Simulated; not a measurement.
# Zn2Cl8Rb2, LDA: a self-consistent calculation at fixed positions

Program: an electronic-structure code (development build), plane waves with its own PAW datasets. The cell is a slab in vacuum. It was generated, and needn't be a real material.

## Input

Lengths are in Å, energies in eV and positions fractional. Keys for the starting density, mixing and convergence are left out.

```yaml
crystal:
  lattice:
    - [6.825413, 0.0, 0.0]
    - [3.473598, 8.311369, 0.0]
    - [0.0, 0.0, 17.193035]
  atoms:
    - { symbol: Zn, position: [0.079442, 0.868873, 0.123757] }
    - { symbol: Zn, position: [0.769297, 0.405465, 0.229544] }
    - { symbol: Cl, position: [0.225843, 0.835687, 0.253639] }
    - { symbol: Cl, position: [0.567467, 0.355026, 0.3165] }
    - { symbol: Cl, position: [0.023764, 0.652532, 0.077807] }
    - { symbol: Cl, position: [0.116272, 0.263451, 0.206316] }
    - { symbol: Cl, position: [0.567379, 0.512181, 0.128162] }
    - { symbol: Cl, position: [0.269663, 0.953419, 0.05327] }
    - { symbol: Cl, position: [0.774526, 0.674381, 0.294771] }
    - { symbol: Cl, position: [0.709598, 0.037487, 0.16983] }
    - { symbol: Rb, position: [0.487585, 0.046064, 0.321083] }
    - { symbol: Rb, position: [0.376556, 0.301082, 0.060182] }
kpoints:
  mp_grid: { grid: [3, 2, 1], shift: [0.0, 0.0, 0.0] }
magnetization:
  spin_polarized: false
scf:
  occupations: { method: gaussian, width: 0.0519 }
  lower_state_search: "off"
hamiltonian:
  pseudopotentials: { kind: paw }
  xc: lda
basis:
  ecutwfc: 420
```

## Result

- Free energy: -21196.9841 eV per cell, -1766.4153 eV per atom (its zero depends on the PAW datasets)
- Energy extrapolated to zero smearing: -21196.9634 eV per cell
- Valence electrons: 98
- k-points at the start of the run: 4
- Spin: not polarised

Electrons near each atom are the smooth valence density's integral over a sphere (radii in Å: Zn 1.40, Cl 1.28, Rb 1.40). The spheres may overlap, only waves up to 11 Å⁻¹ are summed, and the values aren't ionic charges.

| Atom | Electrons |
|---|---|
| Zn 1 | 11.38 |
| Zn 2 | 11.43 |
| Cl 3 | 6.02 |
| Cl 4 | 6.16 |
| Cl 5 | 6.11 |
| Cl 6 | 6.15 |
| Cl 7 | 6.16 |
| Cl 8 | 6.19 |
| Cl 9 | 5.98 |
| Cl 10 | 6.09 |
| Rb 11 | 7.46 |
| Rb 12 | 7.46 |

Long-wave Fourier components of the smooth valence density, as its integral over the cell times exp(-iG·r), in electrons:

| h k l | d, Å | Re | Im |
|---|---|---|---|
| 0 0 1 | 17.193 | 31.9 | -74.0 |
| 0 0 2 | 8.597 | -26.9 | -29.7 |
| 0 1 0 | 8.311 | 1.40 | -1.63 |
| 0 1 1 | 7.483 | -0.61 | 4.56 |
| 0 1 -1 | 7.483 | 5.04 | 3.20 |
| 1 1 0 | 6.330 | 9.28 | -1.13 |
| 1 0 0 | 6.298 | -2.47 | -0.13 |
| 0 1 2 | 5.975 | 9.44 | 4.18 |
| 0 1 -2 | 5.975 | -0.33 | 7.55 |
| 1 1 1 | 5.940 | 3.14 | -3.26 |
| 1 1 -1 | 5.940 | 13.1 | 12.7 |
| 1 0 1 | 5.913 | 15.5 | -10.0 |
| 1 0 -1 | 5.913 | 1.09 | -14.0 |
| 0 0 3 | 5.731 | -1.99 | -1.35 |

This state isn't known to be the ground state.
